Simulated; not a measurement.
# Cs2SbAgAu6, ωPBEh: a self-consistent calculation at fixed positions

Program: an electronic-structure code (development build), plane waves with its own PAW datasets. The cell is a known structure type with other elements put in, at an estimated volume. It was generated, and needn't be a real material.

## Input

Lengths are in Å, energies in eV and positions fractional. Keys for the starting density, mixing and convergence are left out.

```yaml
crystal:
  lattice:
    - [0.0, 5.013781, 5.013781]
    - [5.013781, 0.0, 5.013781]
    - [5.013781, 5.013781, 0.0]
  atoms:
    - { symbol: Cs, position: [0.25, 0.25, 0.25] }
    - { symbol: Cs, position: [0.75, 0.75, 0.75] }
    - { symbol: Sb, position: [0.0, 0.0, 0.0] }
    - { symbol: Ag, position: [0.5, 0.5, 0.5] }
    - { symbol: Au, position: [0.75373, 0.24627, 0.24627] }
    - { symbol: Au, position: [0.24627, 0.75373, 0.24627] }
    - { symbol: Au, position: [0.24627, 0.75373, 0.75373] }
    - { symbol: Au, position: [0.75373, 0.24627, 0.75373] }
    - { symbol: Au, position: [0.24627, 0.24627, 0.75373] }
    - { symbol: Au, position: [0.75373, 0.75373, 0.24627] }
kpoints:
  mp_grid: { grid: [2, 2, 2], shift: [0, 0, 0] }
magnetization:
  spin_polarized: false
scf:
  occupations: { method: fermi_dirac, width: 0.1424 }
hamiltonian:
  pseudopotentials: { kind: paw }
  xc: wpbeh
basis:
  ecutwfc: 420
```

## Result

The hybrid ran on the mesh above. Its free energy and density were then corrected to a 3×3×3 mesh, by adding the change that a PBE run showed between the two meshes.

- Free energy: -104262.5463 eV per cell, -10426.2546 eV per atom (its zero depends on the PAW datasets)
- Valence electrons: 166
- k-points at the start of the run: 3
- Spin: not polarised

Electrons near each atom are the smooth valence density's integral over a sphere (radii in Å: Cs 1.40, Sb 1.40, Ag 1.40, Au 1.40). The spheres may overlap, only waves up to 11 Å⁻¹ are summed, and the values aren't ionic charges.

| Atom | Electrons |
|---|---|
| Cs 1 | 6.71 |
| Cs 2 | 6.71 |
| Sb 3 | 13.82 |
| Ag 4 | 18.55 |
| Au 5 | 17.96 |
| Au 6 | 17.96 |
| Au 7 | 17.96 |
| Au 8 | 17.96 |
| Au 9 | 17.96 |
| Au 10 | 17.96 |

Long-wave Fourier components of the smooth valence density, as its integral over the cell times exp(-iG·r), in electrons:

| h k l | d, Å | Re | Im |
|---|---|---|---|
| 0 0 1 | 5.789 | -1.88 | 0.00 |
| 0 1 0 | 5.789 | -1.88 | 0.00 |
| 1 0 0 | 5.789 | -1.88 | 0.00 |
| 1 1 1 | 5.789 | -1.88 | 0.00 |
| 0 1 1 | 5.014 | 48.3 | 0.00 |
| 1 0 1 | 5.014 | 48.3 | 0.00 |
| 1 1 0 | 5.014 | 48.3 | 0.00 |
| 0 1 -1 | 3.545 | 5.28 | 0.00 |
| 1 0 -1 | 3.545 | 5.28 | 0.00 |
| 1 1 2 | 3.545 | 5.28 | 0.00 |
| 1 -1 0 | 3.545 | 5.28 | 0.00 |
| 1 2 1 | 3.545 | 5.28 | 0.00 |
| 2 1 1 | 3.545 | 5.28 | 0.00 |
| 0 1 2 | 3.023 | -4.32 | 0.00 |

This state isn't known to be the ground state.
